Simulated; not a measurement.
# Sr2Cu3S2O2, PBE: a self-consistent calculation at fixed positions

Program: an electronic-structure code (development build), plane waves with its own PAW datasets. The cell matches entry 1521705 of the Crystallography Open Database, at 1.009 times its volume per atom.

## Input

Lengths are in Å, energies in eV and positions fractional. Keys for the starting density, mixing and convergence are left out.

```yaml
crystal:
  lattice:
    - [-1.96686762, 1.96686762, 9.14066582]
    - [1.96686762, -1.96686762, 9.14066582]
    - [1.96686762, 1.96686762, -9.14066582]
  atoms:
    - { symbol: Sr, position: [0.5921, 0.5921, 0.0] }
    - { symbol: Sr, position: [0.4079, 0.4079, 0.0] }
    - { symbol: Cu, position: [0.0, 0.0, 0.0] }
    - { symbol: S, position: [0.171, 0.171, 0.0] }
    - { symbol: S, position: [0.829, 0.829, 0.0] }
    - { symbol: Cu, position: [0.25, 0.75, 0.5] }
    - { symbol: Cu, position: [0.75, 0.25, 0.5] }
    - { symbol: O, position: [0.0, 0.5, 0.5] }
    - { symbol: O, position: [0.5, 0.0, 0.5] }
kpoints:
  mp_grid: { grid: [5, 5, 6], shift: [0.0, 0.0, 0.0] }
magnetization:
  spin_polarized: false
scf:
  occupations: { method: tetrahedron }
hamiltonian:
  pseudopotentials: { kind: paw }
  xc: pbe
total_charge: -1
basis:
  ecutwfc: 420
```

## Result

- Free energy: -29897.7831 eV per cell, -3321.9759 eV per atom (its zero depends on the PAW datasets)
- Valence electrons: 102
- k-points at the start of the run: 48
- Spin: not polarised

Electrons near each atom are the smooth valence density's integral over a sphere (radii in Å: Sr 1.40, Cu 1.40, S 1.32, O 0.95). The spheres may overlap, only waves up to 11 Å⁻¹ are summed, and the values aren't ionic charges.

| Atom | Electrons |
|---|---|
| Sr 1 | 8.18 |
| Sr 2 | 8.18 |
| Cu 3 | 19.23 |
| S 4 | 5.50 |
| S 5 | 5.50 |
| Cu 6 | 18.64 |
| Cu 7 | 18.64 |
| O 8 | 5.72 |
| O 9 | 5.72 |

Long-wave Fourier components of the smooth valence density, as its integral over the cell times exp(-iG·r), in electrons:

| h k l | d, Å | Re | Im |
|---|---|---|---|
| 1 1 -1 | 9.141 | -5.38 | 0.00 |
| 2 2 -2 | 4.570 | 48.5 | 0.00 |
| 0 1 -1 | 3.846 | 9.49 | 0.00 |
| 1 0 -1 | 3.846 | 9.49 | 0.00 |
| 1 0 0 | 3.846 | 9.49 | 0.00 |
| 0 1 0 | 3.846 | 9.49 | 0.00 |
| 2 1 -2 | 3.305 | 10.7 | 0.00 |
| 1 2 -2 | 3.305 | 10.7 | 0.00 |
| 2 1 -1 | 3.305 | 10.7 | 0.00 |
| 1 2 -1 | 3.305 | 10.7 | 0.00 |
| 3 3 -3 | 3.047 | -9.10 | 0.00 |
| 0 0 1 | 2.782 | -9.62 | 0.00 |
| 1 -1 0 | 2.782 | -9.62 | 0.00 |
| 3 2 -3 | 2.678 | 24.1 | 0.00 |

This state isn't known to be the ground state.
